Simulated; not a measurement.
# CdInTe4, r2SCAN: a self-consistent calculation at fixed positions

Program: an electronic-structure code (development build), plane waves with its own PAW datasets. The cell is a crystal's, with a point defect. It was generated, and needn't be a real material.

## Input

Lengths are in Å, energies in eV and positions fractional. Keys for the starting density, mixing and convergence are left out.

```yaml
crystal:
  lattice:
    - [0.003777, 6.15778, -0.071671]
    - [5.919076, 0.003777, -0.091122]
    - [3.052482, 3.152398, -6.302207]
  atoms:
    - { symbol: Cd, position: [0.049242, 0.001064, 0.97649] }
    - { symbol: In, position: [0.80717, 0.263013, 0.444875] }
    - { symbol: Te, position: [0.392677, 0.344751, 0.745537] }
    - { symbol: Te, position: [0.603598, 0.100769, 0.260996] }
    - { symbol: Te, position: [0.867569, 0.857162, 0.753323] }
    - { symbol: Te, position: [0.13375, 0.645986, 0.24891] }
kpoints:
  mp_grid: { grid: [4, 4, 3], shift: [0.0, 0.0, 0.5] }
magnetization:
  spin_polarized: false
scf:
  occupations: { method: gaussian, width: 0.1217 }
  lower_state_search: "off"
hamiltonian:
  pseudopotentials: { kind: paw }
  xc: r2scan
basis:
  ecutwfc: 500
```

## Result

- Free energy: -41857.6166 eV per cell, -6976.2694 eV per atom (its zero depends on the PAW datasets)
- Energy extrapolated to zero smearing: -41857.5925 eV per cell
- Valence electrons: 97
- k-points at the start of the run: 26
- Spin: not polarised

Electrons near each atom are the smooth valence density's integral over a sphere (radii in Å: Cd 1.40, In 1.40, Te 1.40). The spheres may overlap, only waves up to 11 Å⁻¹ are summed, and the values aren't ionic charges.

| Atom | Electrons |
|---|---|
| Cd 1 | 19.06 |
| In 2 | 11.65 |
| Te 3 | 14.17 |
| Te 4 | 14.02 |
| Te 5 | 14.01 |
| Te 6 | 14.23 |

Long-wave Fourier components of the smooth valence density, as its integral over the cell times exp(-iG·r), in electrons:

| h k l | d, Å | Re | Im |
|---|---|---|---|
| 0 0 1 | 6.217 | 6.31 | -1.10 |
| 1 0 1 | 5.569 | 14.9 | -13.5 |
| 1 0 0 | 5.467 | 17.1 | 4.32 |
| 0 1 1 | 5.406 | 17.3 | 12.0 |
| 0 1 0 | 5.282 | 19.7 | -8.50 |
| 1 1 1 | 4.268 | 6.16 | -4.27 |
| 1 -1 0 | 4.265 | 5.61 | -7.21 |
| 1 1 2 | 3.582 | 25.7 | -40.7 |
| 1 -1 -1 | 3.526 | 17.6 | -53.4 |
| 1 -1 1 | 3.508 | 26.9 | 40.2 |
| 1 0 2 | 3.476 | 12.6 | 7.54 |
| 1 1 0 | 3.458 | 18.0 | 33.1 |
| 0 1 2 | 3.444 | 16.3 | -2.52 |
| 1 0 -1 | 3.402 | 11.2 | -13.0 |

This state isn't known to be the ground state.
